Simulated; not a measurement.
# Sb6Hg6K6Cl2B2N2H10, a composed functional: a self-consistent calculation at fixed positions

Program: an electronic-structure code (development build), plane waves with its own PAW datasets. The cell is a stack of two films. It was generated, and needn't be a real material.

## Input

Lengths are in Å, energies in eV and positions fractional. Keys for the starting density, mixing and convergence are left out.

```yaml
crystal:
  lattice:
    - [4.482862, 0.048494, 0.023977]
    - [0.16636, -9.469067, -0.045539]
    - [0.091427, 0.082976, 17.127017]
  atoms:
    - { symbol: Sb, position: [0.554933, 0.180202, 0.124547] }
    - { symbol: Sb, position: [0.061333, 0.18132, 0.36786] }
    - { symbol: Sb, position: [0.56109, 0.182158, 0.614387] }
    - { symbol: Sb, position: [0.066348, 0.681196, 0.204303] }
    - { symbol: Sb, position: [0.556303, 0.685089, 0.451673] }
    - { symbol: Sb, position: [0.059068, 0.67863, 0.694274] }
    - { symbol: Hg, position: [0.555493, 0.67914, 0.121693] }
    - { symbol: Hg, position: [0.061374, 0.683924, 0.367138] }
    - { symbol: Hg, position: [0.561509, 0.681113, 0.610739] }
    - { symbol: Hg, position: [0.057961, 0.182566, 0.203293] }
    - { symbol: Hg, position: [0.564506, 0.179242, 0.447912] }
    - { symbol: Hg, position: [0.059485, 0.182274, 0.692963] }
    - { symbol: K, position: [0.066228, 0.932863, 0.042414] }
    - { symbol: K, position: [0.558286, 0.931829, 0.286266] }
    - { symbol: K, position: [0.064018, 0.929287, 0.530775] }
    - { symbol: K, position: [0.068651, 0.43114, 0.039831] }
    - { symbol: K, position: [0.558195, 0.433677, 0.288087] }
    - { symbol: K, position: [0.048266, 0.429031, 0.529592] }
    - { symbol: Cl, position: [0.552955, 0.335815, 0.940238] }
    - { symbol: Cl, position: [0.785664, 0.656655, 0.767442] }
    - { symbol: B, position: [0.350855, 0.518365, 0.943933] }
    - { symbol: B, position: [0.038357, 0.973862, 0.900335] }
    - { symbol: "N", position: [0.042527, 0.297143, 0.797957] }
    - { symbol: "N", position: [0.261723, 0.863935, 0.862053] }
    - { symbol: H, position: [0.525716, 0.596136, 0.954364] }
    - { symbol: H, position: [0.858791, 0.994331, 0.860791] }
    - { symbol: H, position: [0.213943, 0.534836, 0.892836] }
    - { symbol: H, position: [0.168045, 0.062975, 0.922149] }
    - { symbol: H, position: [0.926928, 0.396964, 0.80093] }
    - { symbol: H, position: [0.361129, 0.913596, 0.819542] }
    - { symbol: H, position: [0.880527, 0.220984, 0.796294] }
    - { symbol: H, position: [0.44165, 0.828995, 0.895687] }
    - { symbol: H, position: [0.156012, 0.277684, 0.84611] }
    - { symbol: H, position: [0.174087, 0.770906, 0.841484] }
kpoints:
  mp_grid: { grid: [4, 2, 1], shift: [0.0, 0.0, 0.0] }
magnetization:
  spin_polarized: false
scf:
  occupations: { method: fermi_dirac, width: 0.0163 }
  lower_state_search: "off"
hamiltonian:
  pseudopotentials: { kind: paw }
  xc: { exchange: r2scan, correlation: pbe }
basis:
  ecutwfc: 500
```

## Result

- Free energy: -134608.9923 eV per cell, -3959.0880 eV per atom (its zero depends on the PAW datasets)
- Energy extrapolated to zero smearing: -134608.9856 eV per cell
- Valence electrons: 304
- k-points at the start of the run: 6
- Spin: not polarised

Electrons near each atom are the smooth valence density's integral over a sphere (radii in Å: Sb 1.40, Hg 1.40, K 1.40, Cl 1.28, B 1.15, N 1.02, H 0.66). The spheres may overlap, only waves up to 11 Å⁻¹ are summed, and the values aren't ionic charges.

| Atom | Electrons |
|---|---|
| Sb 1 | 13.24 |
| Sb 2 | 13.27 |
| Sb 3 | 13.25 |
| Sb 4 | 13.26 |
| Sb 5 | 13.27 |
| Sb 6 | 14.28 |
| Hg 7 | 18.69 |
| Hg 8 | 18.71 |
| Hg 9 | 18.74 |
| Hg 10 | 18.75 |
| Hg 11 | 18.73 |
| Hg 12 | 18.84 |
| K 13 | 7.90 |
| K 14 | 7.86 |
| K 15 | 7.86 |
| K 16 | 7.97 |
| K 17 | 7.86 |
| K 18 | 7.86 |
| Cl 19 | 6.32 |
| Cl 20 | 7.18 |
| B 21 | 3.40 |
| B 22 | 3.71 |
| N 23 | 5.54 |
| N 24 | 5.64 |
| H 25 | 0.89 |
| H 26 | 0.90 |
| H 27 | 0.88 |
| H 28 | 0.90 |
| H 29 | 0.85 |
| H 30 | 1.04 |
| H 31 | 0.97 |
| H 32 | 0.90 |
| H 33 | 1.00 |
| H 34 | 0.94 |

Long-wave Fourier components of the smooth valence density, as its integral over the cell times exp(-iG·r), in electrons:

| h k l | d, Å | Re | Im |
|---|---|---|---|
| 0 0 1 | 17.126 | -40.8 | -29.3 |
| 0 1 0 | 9.470 | -4.32 | -0.26 |
| 0 0 2 | 8.563 | -12.4 | -34.2 |
| 0 1 -1 | 8.321 | -3.39 | 0.66 |
| 0 1 1 | 8.254 | -2.51 | -3.34 |
| 0 1 -2 | 6.382 | -3.53 | -1.31 |
| 0 1 2 | 6.321 | 0.10 | 3.36 |
| 0 0 3 | 5.709 | 1.99 | -18.7 |
| 0 1 -3 | 4.910 | -7.58 | -1.10 |
| 0 1 3 | 4.868 | -5.63 | 3.01 |
| 0 2 0 | 4.735 | -87.1 | -89.9 |
| 0 2 -1 | 4.575 | 47.5 | 33.3 |
| 0 2 1 | 4.553 | 13.5 | 46.2 |
| 1 0 0 | 4.483 | 13.6 | -8.76 |

This state isn't known to be the ground state.
